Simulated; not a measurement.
# Ta2O, B3LYP: a self-consistent calculation at fixed positions

Program: an electronic-structure code (development build), plane waves with its own PAW datasets. The system is an isolated atom, molecule or cluster in a periodic box.

## Input

Lengths are in Å, energies in eV and positions fractional. Keys for the starting density, mixing and convergence are left out.

```yaml
crystal:
  lattice:
    - [13.673132, 0.0, 0.0]
    - [0.0, 13.673132, 0.0]
    - [0.0, 0.0, 13.673132]
  atoms:
    - { symbol: Ta, position: [0.5, 0.5, 0.359309838] }
    - { symbol: Ta, position: [0.5, 0.5, 0.640690162] }
    - { symbol: O, position: [0.5, 0.5, 0.5] }
kpoints:
  mp_grid: { grid: [1, 1, 1], shift: [0, 0, 0] }
magnetization:
  spin_polarized: false
scf:
  occupations: { method: fermi_dirac }
hamiltonian:
  pseudopotentials: { kind: paw }
  xc: b3lyp
basis:
  ecutwfc: 420
```

## Result

- Free energy: -20446.5669 eV per cell, -6815.5223 eV per atom (its zero depends on the PAW datasets)
- Valence electrons: 32
- k-points at the start of the run: 1
- Spin: not polarised

Electrons near each atom are the smooth valence density's integral over a sphere (radii in Å: Ta 1.40, O 0.95). The spheres may overlap, only waves up to 11 Å⁻¹ are summed, and the values aren't ionic charges.

| Atom | Electrons |
|---|---|
| Ta 1 | 10.95 |
| Ta 2 | 10.95 |
| O 3 | 5.72 |

Long-wave Fourier components of the smooth valence density, as its integral over the cell times exp(-iG·r), in electrons:

| h k l | d, Å | Re | Im |
|---|---|---|---|
| 0 0 1 | 13.673 | -21.7 | 0.00 |
| 0 1 0 | 13.673 | -30.8 | 0.00 |
| 1 0 0 | 13.673 | -30.8 | 0.00 |
| 0 1 1 | 9.668 | 21.0 | 0.00 |
| 0 1 -1 | 9.668 | 21.0 | 0.00 |
| 1 0 1 | 9.668 | 21.0 | 0.00 |
| 1 0 -1 | 9.668 | 21.0 | 0.00 |
| 1 1 0 | 9.668 | 29.7 | 0.00 |
| 1 -1 0 | 9.668 | 29.7 | 0.00 |
| 1 1 1 | 7.894 | -20.3 | 0.00 |
| 1 1 -1 | 7.894 | -20.3 | 0.00 |
| 1 -1 1 | 7.894 | -20.3 | 0.00 |
| 1 -1 -1 | 7.894 | -20.3 | 0.00 |
| 0 0 2 | 6.837 | 1.43 | 0.00 |

This state isn't known to be the ground state.
